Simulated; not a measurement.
# Cr2Mn2F10, a composed functional: a self-consistent calculation at fixed positions

Program: an electronic-structure code (development build), plane waves with its own PAW datasets. The cell matches entry 1000159 of the Crystallography Open Database, at 0.994 times its volume per atom.

## Input

Lengths are in Å, energies in eV and positions fractional. Keys for the starting density, mixing and convergence are left out.

```yaml
crystal:
  lattice:
    - [4.41942295, 3.13940716, 0.0]
    - [4.41942295, -3.13940716, 0.0]
    - [3.16680399, 0.0, -6.65129143]
  atoms:
    - { symbol: Cr, position: [0.0, 0.0, 0.0] }
    - { symbol: Cr, position: [0.0, 0.0, 0.5] }
    - { symbol: Mn, position: [0.4993, 0.5007, 0.75] }
    - { symbol: Mn, position: [0.5007, 0.4993, 0.25] }
    - { symbol: F, position: [0.9203, 0.0797, 0.75] }
    - { symbol: F, position: [0.0797, 0.9203, 0.25] }
    - { symbol: F, position: [0.718, 0.313, 0.0334] }
    - { symbol: F, position: [0.687, 0.282, 0.4666] }
    - { symbol: F, position: [0.282, 0.687, 0.9666] }
    - { symbol: F, position: [0.313, 0.718, 0.5334] }
    - { symbol: F, position: [0.2727, 0.2067, 0.8765] }
    - { symbol: F, position: [0.7933, 0.7273, 0.6235] }
    - { symbol: F, position: [0.7273, 0.7933, 0.1235] }
    - { symbol: F, position: [0.2067, 0.2727, 0.3765] }
kpoints:
  mp_grid: { grid: [4, 4, 3], shift: [0.0, 0.0, 0.5] }
magnetization:
  spin_polarized: false
scf:
  occupations: { method: fermi_dirac }
  lower_state_search: "off"
hamiltonian:
  pseudopotentials: { kind: paw }
  xc:
    exchange: { pbe: { weight: 1.0, kappa: 0.956, mu: 0.2762 } }
    correlation: pbesol
basis:
  ecutwfc: 420
```

## Result

- Free energy: -22809.4562 eV per cell, -1629.2469 eV per atom (its zero depends on the PAW datasets)
- Energy extrapolated to zero smearing: -22809.0283 eV per cell
- Valence electrons: 128
- k-points at the start of the run: 17
- Spin: not polarised

Electrons near each atom are the smooth valence density's integral over a sphere (radii in Å: Cr 1.40, Mn 1.40, F 0.96). The spheres may overlap, only waves up to 11 Å⁻¹ are summed, and the values aren't ionic charges.

| Atom | Electrons |
|---|---|
| Cr 1 | 14.30 |
| Cr 2 | 14.30 |
| Mn 3 | 14.19 |
| Mn 4 | 14.19 |
| F 5 | 6.76 |
| F 6 | 6.76 |
| F 7 | 6.73 |
| F 8 | 6.73 |
| F 9 | 6.73 |
| F 10 | 6.73 |
| F 11 | 6.70 |
| F 12 | 6.70 |
| F 13 | 6.70 |
| F 14 | 6.70 |

Long-wave Fourier components of the smooth valence density, as its integral over the cell times exp(-iG·r), in electrons:

| h k l | d, Å | Re | Im |
|---|---|---|---|
| 0 1 0 | 4.935 | 3.23 | 0.00 |
| 1 0 0 | 4.935 | 3.23 | 0.00 |
| 0 1 1 | 4.590 | 2.09 | 0.00 |
| 1 0 1 | 4.590 | -2.09 | 0.00 |
| 1 1 0 | 3.990 | 56.5 | 0.00 |
| 0 1 -1 | 3.538 | 0.73 | 0.00 |
| 1 0 -1 | 3.538 | -0.73 | 0.00 |
| 1 1 2 | 3.363 | 7.64 | 0.00 |
| 0 0 2 | 3.326 | 7.67 | 0.00 |
| 0 1 2 | 3.177 | 46.7 | 0.00 |
| 1 0 2 | 3.177 | 46.7 | 0.00 |
| 1 -1 0 | 3.139 | 48.1 | 0.00 |
| 1 -1 1 | 2.839 | -5.71 | 0.00 |
| 1 -1 -1 | 2.839 | 5.71 | 0.00 |

This state isn't known to be the ground state.
